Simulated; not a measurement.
# TiPbO3, r2SCAN +U: a self-consistent calculation at fixed positions

Program: an electronic-structure code (development build), plane waves with its own PAW datasets. The cell is strained, with displaced atoms. It was generated, and needn't be a real material.

## Input

Lengths are in Å, energies in eV and positions fractional. Keys for the starting density, mixing and convergence are left out.

```yaml
crystal:
  lattice:
    - [3.734617, 0.078984, -0.052565]
    - [0.078984, 3.986005, -0.025435]
    - [-0.055944, -0.027069, 4.258645]
  atoms:
    - { symbol: Ti, position: [0.99483, 0.002868, 0.034234] }
    - { symbol: Pb, position: [0.506005, 0.500878, 0.505808] }
    - { symbol: O, position: [0.999219, 0.005402, 0.607152] }
    - { symbol: O, position: [0.500326, 0.002903, 0.115937] }
    - { symbol: O, position: [0.994474, 0.497507, 0.108559] }
kpoints:
  mp_grid: { grid: [5, 5, 4], shift: [0.0, 0.0, 0.5] }
magnetization:
  spin_polarized: true
scf:
  occupations: { method: fermi_dirac, width: 0.0726 }
hamiltonian:
  pseudopotentials: { kind: paw }
  xc: r2scan
  hubbard:
    projectors: all-electron-ortho-atomic
    sites: [{ species: Ti, l: d, u_eff: 4.82 }]
basis:
  ecutwfc: 500
```

## Result

- Free energy: -16131.7343 eV per cell, -3226.3469 eV per atom (its zero depends on the PAW datasets)
- Energy extrapolated to zero smearing: -16131.7343 eV per cell
- Valence electrons: 44
- k-points at the start of the run: 50
- Spin: collinear, with every site's spin moment under 0.01 μB

Electrons near each atom are the smooth valence density's integral over a sphere (radii in Å: Ti 1.40, Pb 1.40, O 0.95). The spheres may overlap, only waves up to 11 Å⁻¹ are summed, and the values aren't ionic charges.

| Atom | Electrons |
|---|---|
| Ti 1 | 11.86 |
| Pb 2 | 11.82 |
| O 3 | 5.73 |
| O 4 | 5.82 |
| O 5 | 5.75 |

Eigenvalues of the Hubbard occupation matrices (spin up; spin down):

- Ti 1 3d: 0.14 0.15 0.18 0.27 0.29; 0.14 0.15 0.18 0.27 0.29

Long-wave Fourier components of the smooth valence density, as the integral over the cell of the density times exp(-iG·r), in electrons:

| h k l | d, Å | Re | Im |
|---|---|---|---|
| 0 0 1 | 4.257 | 2.73 | -5.02 |
| 0 1 0 | 3.983 | 4.25 | -0.46 |
| 1 0 0 | 3.731 | 4.23 | 0.81 |
| 0 1 -1 | 2.926 | 10.4 | -1.05 |
| 0 1 1 | 2.892 | 10.3 | 0.70 |
| 1 0 -1 | 2.844 | 10.2 | -1.13 |
| 1 1 0 | 2.780 | 9.16 | -0.46 |
| 1 0 1 | 2.769 | 10.2 | 1.23 |
| 1 -1 0 | 2.670 | 8.78 | 0.14 |
| 1 1 -1 | 2.358 | -8.66 | -5.92 |
| 1 1 1 | 2.298 | -8.30 | 6.36 |
| 1 -1 -1 | 2.273 | -8.10 | -5.75 |
| 1 -1 1 | 2.250 | -8.18 | 6.15 |
| 0 0 2 | 2.129 | 11.2 | -12.4 |

This state isn't known to be the ground state.
